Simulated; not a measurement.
# FeF3Na, PBE +U: a self-consistent calculation at fixed positions

Program: an electronic-structure code (development build), plane waves with its own PAW datasets. The cell is a known structure type with other elements put in, at an estimated volume. It was generated, and needn't be a real material.

## Input

Lengths are in Å, energies in eV and positions fractional. Keys for the starting density, mixing and convergence are left out.

```yaml
crystal:
  lattice:
    - [4.23904663, 0.0, 0.0]
    - [0.0, 4.23904663, 0.0]
    - [0.0, 0.0, 4.23904663]
  atoms:
    - { symbol: Fe, position: [0.0, 0.0, 0.0], spin: 4.0 }
    - { symbol: F, position: [0.5, 0.0, 0.0] }
    - { symbol: F, position: [0.0, 0.5, 0.0] }
    - { symbol: F, position: [0.0, 0.0, 0.5] }
    - { symbol: Na, position: [0.5, 0.5, 0.5] }
kpoints:
  mp_grid: { grid: [4, 4, 4], shift: [0.5, 0.5, 0.5] }
magnetization:
  spin_polarized: true
scf:
  occupations: { method: fermi_dirac, width: 0.0143 }
hamiltonian:
  pseudopotentials: { kind: paw }
  xc: pbe
  hubbard:
    sites: [{ species: Fe, l: d, u_eff: 6.55 }]
    projectors: all-electron-ortho-atomic
basis:
  ecutwfc: 420
```

## Result

- Free energy: -8393.5876 eV per cell, -1678.7175 eV per atom (its zero depends on the PAW datasets)
- Energy extrapolated to zero smearing: -8393.5876 eV per cell
- Valence electrons: 46
- k-points at the start of the run: 32 (the crystal's symmetry wasn't imposed)
- Spin: collinear
- Total spin moment of the cell: about 4.0 μB

Electrons near each atom are the smooth valence density's integral over a sphere (radii in Å: Fe 1.40, F 0.96, Na 1.40). The spheres may overlap, only waves up to 11 Å⁻¹ are summed, and the values aren't ionic charges. The spin moments are the program's own, from other spheres that don't overlap.

| Atom | Electrons | Spin moment, μB |
|---|---|---|
| Fe 1 | 15.11 | 3.53 |
| F 2 | 6.70 | 0.04 |
| F 3 | 6.70 | 0.04 |
| F 4 | 6.70 | 0.03 |
| Na 5 | 8.06 | 0.00 |

Eigenvalues of the Hubbard occupation matrices (spin up; spin down):

- Fe 1 3d: 1.00 1.00 1.00 1.00 1.00; 0.02 0.02 0.06 0.06 1.00

Long-wave Fourier components of the smooth valence density, as the integral over the cell of the density times exp(-iG·r), in electrons:

| h k l | d, Å | Re | Im |
|---|---|---|---|
| 0 0 1 | 4.239 | 11.9 | 0.00 |
| 0 1 0 | 4.239 | 11.9 | 0.00 |
| 1 0 0 | 4.239 | 11.9 | 0.00 |
| 0 1 1 | 2.998 | 12.3 | 0.00 |
| 0 1 -1 | 2.998 | 12.3 | 0.00 |
| 1 0 1 | 2.998 | 12.3 | 0.00 |
| 1 0 -1 | 2.998 | 12.3 | 0.00 |
| 1 1 0 | 2.998 | 12.3 | 0.00 |
| 1 -1 0 | 2.998 | 12.5 | 0.00 |
| 1 1 1 | 2.447 | -10.6 | 0.00 |
| 1 1 -1 | 2.447 | -10.6 | 0.00 |
| 1 -1 1 | 2.447 | -10.5 | 0.00 |
| 1 -1 -1 | 2.447 | -10.5 | 0.00 |
| 0 0 2 | 2.119 | 27.1 | 0.00 |

This state isn't known to be the ground state.
